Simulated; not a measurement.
# HoSn2, a composed functional: a self-consistent calculation at fixed positions

Program: an electronic-structure code (development build), plane waves with its own PAW datasets. The cell is a crystal's, with a point defect. It was generated, and needn't be a real material.

## Input

Lengths are in Å, energies in eV and positions fractional. Keys for the starting density, mixing and convergence are left out.

```yaml
crystal:
  lattice:
    - [4.448014, -0.074735, 0.189223]
    - [-0.074735, 4.625033, 0.05429]
    - [0.189223, 0.05429, 4.614015]
  atoms:
    - { symbol: Ho, position: [0.056458, 0.032266, 0.977256] }
    - { symbol: Sn, position: [0.955094, 0.601701, 0.485457] }
    - { symbol: Sn, position: [0.484686, 0.956195, 0.519375] }
kpoints:
  mp_grid: { grid: [4, 4, 4], shift: [0.0, 0.0, 0.0] }
magnetization:
  spin_polarized: false
scf:
  occupations: { method: fermi_dirac }
  lower_state_search: "off"
hamiltonian:
  pseudopotentials: { kind: paw }
  xc:
    exchange: { pbe: { weight: 1.0, kappa: 0.606, mu: 0.191 } }
    correlation: pbe
basis:
  ecutwfc: 420
```

## Result

- Free energy: -23267.3685 eV per cell, -7755.7895 eV per atom (its zero depends on the PAW datasets)
- Energy extrapolated to zero smearing: -23267.0108 eV per cell
- Valence electrons: 49
- k-points at the start of the run: 36
- Spin: not polarised

Electrons near each atom are the smooth valence density's integral over a sphere (radii in Å: Ho 1.40, Sn 1.40). The spheres may overlap, only waves up to 11 Å⁻¹ are summed, and the values aren't ionic charges.

| Atom | Electrons |
|---|---|
| Ho 1 | 18.96 |
| Sn 2 | 12.34 |
| Sn 3 | 12.40 |

Long-wave Fourier components of the smooth valence density, as its integral over the cell times exp(-iG·r), in electrons:

| h k l | d, Å | Re | Im |
|---|---|---|---|
| 0 1 0 | 4.622 | 18.3 | 6.05 |
| 0 0 1 | 4.601 | -4.76 | 2.75 |
| 1 0 0 | 4.435 | 15.2 | -3.86 |
| 1 0 1 | 3.336 | 14.8 | -6.49 |
| 0 1 1 | 3.303 | 13.1 | -6.67 |
| 1 -1 0 | 3.256 | 0.25 | -7.64 |
| 0 1 -1 | 3.220 | 11.8 | -13.9 |
| 1 1 0 | 3.146 | -3.99 | -7.53 |
| 1 0 -1 | 3.067 | 11.9 | -6.27 |
| 1 -1 1 | 2.714 | 23.7 | 3.94 |
| 1 1 1 | 2.696 | 25.8 | -5.22 |
| 1 -1 -1 | 2.605 | 23.5 | 1.32 |
| 1 1 -1 | 2.509 | 21.2 | -7.40 |
| 0 2 0 | 2.311 | 17.4 | -7.00 |

This state isn't known to be the ground state.
